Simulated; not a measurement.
# Hg10Pd4, r2SCAN: a self-consistent calculation at fixed positions

Program: an electronic-structure code (development build), plane waves with its own PAW datasets. The cell is strained, with displaced atoms. It was generated, and needn't be a real material.

## Input

Lengths are in Å, energies in eV and positions fractional. Keys for the starting density, mixing and convergence are left out.

```yaml
crystal:
  lattice:
    - [9.589731, 0.172088, 0.006374]
    - [0.172088, 9.554488, 0.092053]
    - [0.002042, 0.029484, 3.020562]
  atoms:
    - { symbol: Hg, position: [0.034065, 0.245284, 0.01138] }
    - { symbol: Hg, position: [0.762966, 0.034657, 0.935539] }
    - { symbol: Hg, position: [0.95466, 0.77942, 0.950632] }
    - { symbol: Hg, position: [0.211998, 0.973164, 0.030689] }
    - { symbol: Hg, position: [0.54886, 0.279523, 0.952792] }
    - { symbol: Hg, position: [0.287098, 0.476599, 0.996642] }
    - { symbol: Hg, position: [0.457837, 0.726134, 0.988091] }
    - { symbol: Hg, position: [0.730374, 0.55027, 0.002567] }
    - { symbol: Pd, position: [0.193461, 0.702848, 0.488668] }
    - { symbol: Pd, position: [0.289228, 0.219166, 0.518421] }
    - { symbol: Pd, position: [0.795442, 0.302882, 0.495564] }
    - { symbol: Pd, position: [0.716964, 0.812536, 0.506265] }
    - { symbol: Hg, position: [0.998915, 0.492707, 0.05962] }
    - { symbol: Hg, position: [0.520387, 0.997073, 0.97313] }
kpoints:
  mp_grid: { grid: [2, 2, 6], shift: [0.5, 0.5, 0.0] }
magnetization:
  spin_polarized: false
scf:
  occupations: { method: fermi_dirac, width: 0.0187 }
  lower_state_search: "off"
hamiltonian:
  pseudopotentials: { kind: paw }
  xc: r2scan
basis:
  ecutwfc: 500
```

## Result

- Free energy: -166219.5307 eV per cell, -11872.8236 eV per atom (its zero depends on the PAW datasets)
- Energy extrapolated to zero smearing: -166219.5283 eV per cell
- Valence electrons: 272
- k-points at the start of the run: 12
- Spin: not polarised

Electrons near each atom are the smooth valence density's integral over a sphere (radii in Å: Hg 1.40, Pd 1.40). The spheres may overlap, only waves up to 11 Å⁻¹ are summed, and the values aren't ionic charges.

| Atom | Electrons |
|---|---|
| Hg 1 | 18.83 |
| Hg 2 | 18.89 |
| Hg 3 | 18.72 |
| Hg 4 | 18.59 |
| Hg 5 | 18.66 |
| Hg 6 | 18.69 |
| Hg 7 | 18.64 |
| Hg 8 | 18.69 |
| Pd 9 | 17.27 |
| Pd 10 | 17.20 |
| Pd 11 | 17.31 |
| Pd 12 | 17.42 |
| Hg 13 | 18.92 |
| Hg 14 | 18.91 |

Long-wave Fourier components of the smooth valence density, as its integral over the cell times exp(-iG·r), in electrons:

| h k l | d, Å | Re | Im |
|---|---|---|---|
| 1 0 0 | 9.585 | 2.90 | 5.98 |
| 0 1 0 | 9.549 | -2.58 | 0.67 |
| 1 1 0 | 6.890 | -20.8 | 5.93 |
| 1 -1 0 | 6.646 | -18.7 | 5.57 |
| 2 0 0 | 4.793 | -24.0 | -5.18 |
| 0 2 0 | 4.774 | -19.6 | 7.57 |
| 2 1 0 | 4.346 | -1.85 | -12.3 |
| 1 2 0 | 4.336 | -14.3 | 6.05 |
| 2 -1 0 | 4.223 | -3.97 | -9.61 |
| 1 -2 0 | 4.213 | 7.73 | -2.25 |
| 2 2 0 | 3.445 | -31.2 | 1.50 |
| 2 -2 0 | 3.323 | -27.0 | -11.3 |
| 3 0 0 | 3.195 | -0.27 | 0.28 |
| 0 3 0 | 3.183 | 8.78 | 8.08 |

This state isn't known to be the ground state.
